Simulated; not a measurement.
# AgY, PBE: a self-consistent calculation at fixed positions

Program: an electronic-structure code (development build), plane waves with its own PAW datasets. The cell is a known structure type with other elements put in, at an estimated volume. It was generated, and needn't be a real material.

## Input

Lengths are in Å, energies in eV and positions fractional. Keys for the starting density, mixing and convergence are left out.

```yaml
crystal:
  lattice:
    - [3.670271, 0.0, 0.0]
    - [0.0, 3.670271, 0.0]
    - [0.0, 0.0, 3.670271]
  atoms:
    - { symbol: Ag, position: [0.0, 0.0, 0.0] }
    - { symbol: "Y", position: [0.5, 0.5, 0.5] }
kpoints:
  mp_grid: { grid: [5, 5, 5], shift: [0.0, 0.0, 0.0] }
magnetization:
  spin_polarized: false
scf:
  occupations: { method: fermi_dirac }
  lower_state_search: "off"
hamiltonian:
  pseudopotentials: { kind: paw }
  xc: pbe
basis:
  ecutwfc: 420
```

## Result

- Free energy: -11439.9766 eV per cell, -5719.9883 eV per atom (its zero depends on the PAW datasets)
- Energy extrapolated to zero smearing: -11439.9587 eV per cell
- Valence electrons: 30
- k-points at the start of the run: 10
- Spin: not polarised

Electrons near each atom are the smooth valence density's integral over a sphere (radii in Å: Ag 1.40, Y 1.40). The spheres may overlap, only waves up to 11 Å⁻¹ are summed, and the values aren't ionic charges.

| Atom | Electrons |
|---|---|
| Ag 1 | 18.10 |
| Y 2 | 8.77 |

Long-wave Fourier components of the smooth valence density, as its integral over the cell times exp(-iG·r), in electrons:

| h k l | d, Å | Re | Im |
|---|---|---|---|
| 0 0 1 | 3.670 | 7.99 | 0.00 |
| 0 1 0 | 3.670 | 7.99 | 0.00 |
| 1 0 0 | 3.670 | 7.99 | 0.00 |
| 0 1 1 | 2.595 | 15.5 | 0.00 |
| 0 1 -1 | 2.595 | 15.5 | 0.00 |
| 1 0 1 | 2.595 | 15.5 | 0.00 |
| 1 0 -1 | 2.595 | 15.5 | 0.00 |
| 1 1 0 | 2.595 | 15.5 | 0.00 |
| 1 -1 0 | 2.595 | 15.5 | 0.00 |
| 1 1 1 | 2.119 | 5.65 | 0.00 |
| 1 1 -1 | 2.119 | 5.65 | 0.00 |
| 1 -1 1 | 2.119 | 5.65 | 0.00 |
| 1 -1 -1 | 2.119 | 5.65 | 0.00 |
| 0 0 2 | 1.835 | 9.66 | 0.00 |

This state isn't known to be the ground state.
